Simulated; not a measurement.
# H2Hf, PBE: a self-consistent calculation at fixed positions

Program: an electronic-structure code (development build), plane waves with its own PAW datasets. The cell is strained, with displaced atoms. It was generated, and needn't be a real material.

## Input

Lengths are in Å, energies in eV and positions fractional. Keys for the starting density, mixing and convergence are left out.

```yaml
crystal:
  lattice:
    - [-1.653788, 1.636065, 2.093948]
    - [1.667111, -1.667052, 2.129287]
    - [1.68207, 1.695335, -2.118661]
  atoms:
    - { symbol: H, position: [0.78454, 0.290264, 0.54211] }
    - { symbol: H, position: [0.266126, 0.781473, 0.506628] }
    - { symbol: Hf, position: [0.976928, 0.03667, 0.039912] }
kpoints:
  mp_grid: { grid: [7, 7, 7], shift: [0.0, 0.5, 0.5] }
magnetization:
  spin_polarized: false
scf:
  occupations: { method: methfessel_paxton, width: 0.0508 }
  lower_state_search: "off"
hamiltonian:
  pseudopotentials: { kind: paw }
  xc: pbe
basis:
  ecutwfc: 420
```

## Result

- Free energy: -15754.1849 eV per cell, -5251.3950 eV per atom (its zero depends on the PAW datasets)
- Energy extrapolated to zero smearing: -15754.1849 eV per cell
- Valence electrons: 28
- k-points at the start of the run: 172
- Spin: not polarised

Electrons near each atom are the smooth valence density's integral over a sphere (radii in Å: H 0.66, Hf 1.40). The spheres may overlap, only waves up to 11 Å⁻¹ are summed, and the values aren't ionic charges.

| Atom | Electrons |
|---|---|
| H 1 | 0.79 |
| H 2 | 0.79 |
| Hf 3 | 24.41 |

Long-wave Fourier components of the smooth valence density, as its integral over the cell times exp(-iG·r), in electrons:

| h k l | d, Å | Re | Im |
|---|---|---|---|
| 0 1 -1 | 2.634 | 15.7 | 0.32 |
| 0 1 0 | 2.632 | 15.4 | -3.61 |
| 1 0 -1 | 2.616 | 14.6 | 6.07 |
| 1 0 0 | 2.596 | 15.5 | 2.25 |
| 0 0 1 | 2.382 | 13.0 | -3.45 |
| 1 -1 0 | 2.342 | 12.2 | 5.20 |
| 1 1 -1 | 2.111 | 11.7 | 2.38 |
| 1 -1 -1 | 1.674 | 8.39 | 5.69 |
| 1 -1 1 | 1.665 | 10.0 | 1.10 |
| 1 1 -2 | 1.585 | 8.61 | 3.45 |
| 0 2 -1 | 1.580 | 9.09 | -1.99 |
| 1 1 0 | 1.575 | 9.17 | -0.98 |
| 2 0 -1 | 1.557 | 7.85 | 4.22 |
| 0 1 -2 | 1.419 | 6.80 | 1.87 |

This state isn't known to be the ground state.
